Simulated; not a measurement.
# S8EuMo6, a composed functional +U: a self-consistent calculation at fixed positions

Program: an electronic-structure code (development build), plane waves with its own PAW datasets. The cell matches entry 1530564 of the Crystallography Open Database, at 0.997 times its volume per atom.

## Input

Lengths are in Å, energies in eV and positions fractional. Keys for the starting density, mixing and convergence are left out.

```yaml
crystal:
  lattice:
    - [6.54581521, 0.0, 0.0]
    - [0.12212409, 6.54467648, 0.0]
    - [0.12212409, 0.1198666, 6.5435777]
  atoms:
    - { symbol: S, position: [0.2447, 0.2447, 0.2447] }
    - { symbol: S, position: [0.7553, 0.7553, 0.7553] }
    - { symbol: Eu, position: [0.0, 0.0, 0.0] }
    - { symbol: S, position: [0.3822, 0.1251, 0.7436] }
    - { symbol: S, position: [0.7436, 0.3822, 0.1251] }
    - { symbol: S, position: [0.1251, 0.7436, 0.3822] }
    - { symbol: S, position: [0.6178, 0.8749, 0.2564] }
    - { symbol: S, position: [0.2564, 0.6178, 0.8749] }
    - { symbol: S, position: [0.8749, 0.2564, 0.6178] }
    - { symbol: Mo, position: [0.22863, 0.41817, 0.56278] }
    - { symbol: Mo, position: [0.56278, 0.22863, 0.41817] }
    - { symbol: Mo, position: [0.41817, 0.56278, 0.22863] }
    - { symbol: Mo, position: [0.77137, 0.58183, 0.43722] }
    - { symbol: Mo, position: [0.43722, 0.77137, 0.58183] }
    - { symbol: Mo, position: [0.58183, 0.43722, 0.77137] }
kpoints:
  mp_grid: { grid: [3, 3, 3], shift: [0.5, 0.5, 0.5] }
magnetization:
  spin_polarized: false
scf:
  occupations: { method: fermi_dirac }
hamiltonian:
  pseudopotentials: { kind: paw }
  xc:
    exchange: { pbe: { weight: 1.0, kappa: 0.673, mu: 0.2686 } }
    correlation: pbesol
  hubbard:
    projectors: all-electron-ortho-atomic
    sites:
      - { species: Eu, l: f, u_eff: 6.09 }
      - { species: Mo, l: d, u_eff: 0.59 }
basis:
  ecutwfc: 420
```

## Result

- Free energy: -46081.8329 eV per cell, -3072.1222 eV per atom (its zero depends on the PAW datasets)
- Energy extrapolated to zero smearing: -46081.7109 eV per cell
- Valence electrons: 149
- k-points at the start of the run: 6
- Spin: not polarised

Electrons near each atom are the smooth valence density's integral over a sphere (radii in Å: S 1.32, Eu 1.40, Mo 1.40). The spheres may overlap, only waves up to 11 Å⁻¹ are summed, and the values aren't ionic charges.

| Atom | Electrons |
|---|---|
| S 1 | 5.62 |
| S 2 | 5.62 |
| Eu 3 | 14.52 |
| S 4 | 5.55 |
| S 5 | 5.55 |
| S 6 | 5.55 |
| S 7 | 5.55 |
| S 8 | 5.55 |
| S 9 | 5.55 |
| Mo 10 | 13.00 |
| Mo 11 | 13.00 |
| Mo 12 | 13.00 |
| Mo 13 | 13.00 |
| Mo 14 | 13.00 |
| Mo 15 | 13.00 |

Eigenvalues of the Hubbard occupation matrices (for one spin):

- Eu 3 4f: 0.01 0.01 0.01 0.16 1.00 1.00 1.00
- Mo 10 4d: 0.40 0.44 0.59 0.59 0.61
- Mo 11 4d: 0.40 0.44 0.59 0.59 0.61
- Mo 12 4d: 0.40 0.44 0.59 0.59 0.61
- Mo 13 4d: 0.40 0.44 0.59 0.59 0.61
- Mo 14 4d: 0.40 0.44 0.59 0.59 0.61
- Mo 15 4d: 0.40 0.44 0.59 0.59 0.61

Long-wave Fourier components of the smooth valence density, as its integral over the cell times exp(-iG·r), in electrons:

| h k l | d, Å | Re | Im |
|---|---|---|---|
| 1 0 0 | 6.544 | -26.3 | 0.00 |
| 0 0 1 | 6.544 | -26.3 | 0.00 |
| 0 1 0 | 6.544 | -26.3 | 0.00 |
| 0 1 1 | 4.670 | 21.4 | 0.00 |
| 1 0 1 | 4.670 | 21.4 | 0.00 |
| 1 1 0 | 4.670 | 21.4 | 0.00 |
| 1 0 -1 | 4.585 | 19.5 | 0.00 |
| 0 1 -1 | 4.585 | 19.5 | 0.00 |
| 1 -1 0 | 4.585 | 19.5 | 0.00 |
| 1 1 1 | 3.849 | 24.6 | 0.00 |
| 1 1 -1 | 3.755 | 15.2 | 0.00 |
| 1 -1 1 | 3.755 | 15.2 | 0.00 |
| 1 -1 -1 | 3.755 | 15.2 | 0.00 |
| 2 0 0 | 3.272 | 3.05 | 0.00 |

This state isn't known to be the ground state.
